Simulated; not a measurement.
# Mg2Si2Se6, PBE: a self-consistent calculation at fixed positions

Program: an electronic-structure code (development build), plane waves with its own PAW datasets. The cell is a known structure type with other elements put in, at an estimated volume. It was generated, and needn't be a real material.

## Input

Lengths are in Å, energies in eV and positions fractional. Keys for the starting density, mixing and convergence are left out.

```yaml
crystal:
  lattice:
    - [3.003669, 5.202501, 0.0]
    - [-3.003669, 5.202501, 0.0]
    - [-3.003669, 1.734163, 5.741421]
  atoms:
    - { symbol: Mg, position: [0.36029, 0.27942, 0.08087] }
    - { symbol: Mg, position: [0.63971, 0.72058, 0.91913] }
    - { symbol: Si, position: [0.15773, 0.68454, 0.47319] }
    - { symbol: Si, position: [0.84227, 0.31546, 0.52681] }
    - { symbol: Se, position: [0.56256, 0.23448, 0.71868] }
    - { symbol: Se, position: [0.20296, 0.84388, 0.71868] }
    - { symbol: Se, position: [0.95316, 0.48428, 0.71868] }
    - { symbol: Se, position: [0.43744, 0.76552, 0.28132] }
    - { symbol: Se, position: [0.79704, 0.15612, 0.28132] }
    - { symbol: Se, position: [0.04684, 0.51572, 0.28132] }
kpoints:
  mp_grid: { grid: [4, 4, 3], shift: [0.0, 0.0, 0.0] }
magnetization:
  spin_polarized: false
scf:
  occupations: { method: fermi_dirac }
  lower_state_search: "off"
hamiltonian:
  pseudopotentials: { kind: paw }
  xc: pbe
basis:
  ecutwfc: 420
```

## Result

- Free energy: -37936.5887 eV per cell, -3793.6589 eV per atom (its zero depends on the PAW datasets)
- Energy extrapolated to zero smearing: -37936.5886 eV per cell
- Valence electrons: 124
- k-points at the start of the run: 26
- Spin: not polarised

Electrons near each atom are the smooth valence density's integral over a sphere (radii in Å: Mg 1.40, Si 1.40, Se 1.40). The spheres may overlap, only waves up to 11 Å⁻¹ are summed, and the values aren't ionic charges.

| Atom | Electrons |
|---|---|
| Mg 1 | 9.13 |
| Mg 2 | 9.13 |
| Si 3 | 4.37 |
| Si 4 | 4.37 |
| Se 5 | 15.44 |
| Se 6 | 15.44 |
| Se 7 | 15.44 |
| Se 8 | 15.44 |
| Se 9 | 15.44 |
| Se 10 | 15.44 |

Long-wave Fourier components of the smooth valence density, as its integral over the cell times exp(-iG·r), in electrons:

| h k l | d, Å | Re | Im |
|---|---|---|---|
| 0 0 1 | 5.741 | -6.82 | 0.00 |
| 1 1 0 | 4.980 | 0.73 | 0.00 |
| 0 1 1 | 4.980 | 0.73 | 0.00 |
| 1 0 0 | 4.980 | 0.73 | 0.00 |
| 0 1 0 | 4.453 | -13.7 | 0.00 |
| 1 0 -1 | 4.453 | -13.7 | 0.00 |
| 1 1 1 | 4.453 | -13.7 | 0.00 |
| 1 1 -1 | 3.317 | -10.5 | 0.00 |
| 0 1 2 | 3.317 | -10.5 | 0.00 |
| 1 0 1 | 3.317 | -10.5 | 0.00 |
| 1 2 1 | 3.004 | -14.6 | 0.00 |
| 2 1 0 | 3.004 | -14.6 | 0.00 |
| 1 -1 -1 | 3.004 | -14.6 | 0.00 |
| 0 1 -1 | 2.872 | 0.82 | 0.00 |

This state isn't known to be the ground state.
